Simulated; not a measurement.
# Cu4Au4, a composed functional: a self-consistent calculation at fixed positions

Program: an electronic-structure code (development build), plane waves with its own PAW datasets. The cell is a crystal's, with a point defect. It was generated, and needn't be a real material.

## Input

Lengths are in Å, energies in eV and positions fractional. Keys for the starting density, mixing and convergence are left out.

```yaml
crystal:
  lattice:
    - [3.164794, 3.171398, -3.034227]
    - [-3.063824, 3.094825, 3.058624]
    - [3.104245, 0.062684, 3.036361]
  atoms:
    - { symbol: Cu, position: [0.032337, 0.969376, 0.029443] }
    - { symbol: Cu, position: [0.520406, 0.459345, 0.015886] }
    - { symbol: Au, position: [0.716514, 0.314198, 0.499655] }
    - { symbol: Cu, position: [0.234867, 0.739726, 0.49143] }
    - { symbol: Au, position: [0.23204, 0.274717, 0.454642] }
    - { symbol: Au, position: [0.77226, 0.787908, 0.479722] }
    - { symbol: Cu, position: [0.511882, 0.959928, 0.982345] }
    - { symbol: Au, position: [0.987412, 0.518234, 0.974544] }
kpoints:
  mp_grid: { grid: [4, 4, 4], shift: [0.0, 0.0, 0.5] }
magnetization:
  spin_polarized: false
scf:
  occupations: { method: fermi_dirac }
  lower_state_search: "off"
hamiltonian:
  pseudopotentials: { kind: paw }
  xc: { exchange: r2scan, correlation: pbe }
basis:
  ecutwfc: 500
```

## Result

- Free energy: -79167.5652 eV per cell, -9895.9456 eV per atom (its zero depends on the PAW datasets)
- Energy extrapolated to zero smearing: -79167.5088 eV per cell
- Valence electrons: 152
- k-points at the start of the run: 32
- Spin: not polarised

Electrons near each atom are the smooth valence density's integral over a sphere (radii in Å: Cu 1.40, Au 1.40). The spheres may overlap, only waves up to 11 Å⁻¹ are summed, and the values aren't ionic charges.

| Atom | Electrons |
|---|---|
| Cu 1 | 18.81 |
| Cu 2 | 18.76 |
| Au 3 | 18.18 |
| Cu 4 | 18.64 |
| Au 5 | 18.04 |
| Au 6 | 18.07 |
| Cu 7 | 18.38 |
| Au 8 | 18.13 |

Long-wave Fourier components of the smooth valence density, as its integral over the cell times exp(-iG·r), in electrons:

| h k l | d, Å | Re | Im |
|---|---|---|---|
| 1 0 0 | 5.127 | 0.84 | -0.33 |
| 0 1 0 | 5.045 | -4.93 | 7.30 |
| 1 -1 0 | 4.355 | 0.80 | -13.9 |
| 0 0 1 | 4.340 | 3.40 | -7.52 |
| 1 0 1 | 3.373 | -8.24 | 1.71 |
| 0 1 1 | 3.307 | 5.40 | -0.85 |
| 0 1 -1 | 3.274 | 8.74 | 1.94 |
| 1 0 -1 | 3.255 | -1.51 | 5.01 |
| 1 1 0 | 3.132 | 5.98 | 4.63 |
| 1 -1 1 | 3.108 | 2.23 | -17.0 |
| 1 -1 -1 | 3.041 | 3.91 | 5.68 |
| 2 -1 0 | 2.651 | 12.2 | -1.88 |
| 1 -2 0 | 2.617 | 7.10 | 19.0 |
| 1 1 1 | 2.574 | 0.26 | -8.39 |

This state isn't known to be the ground state.
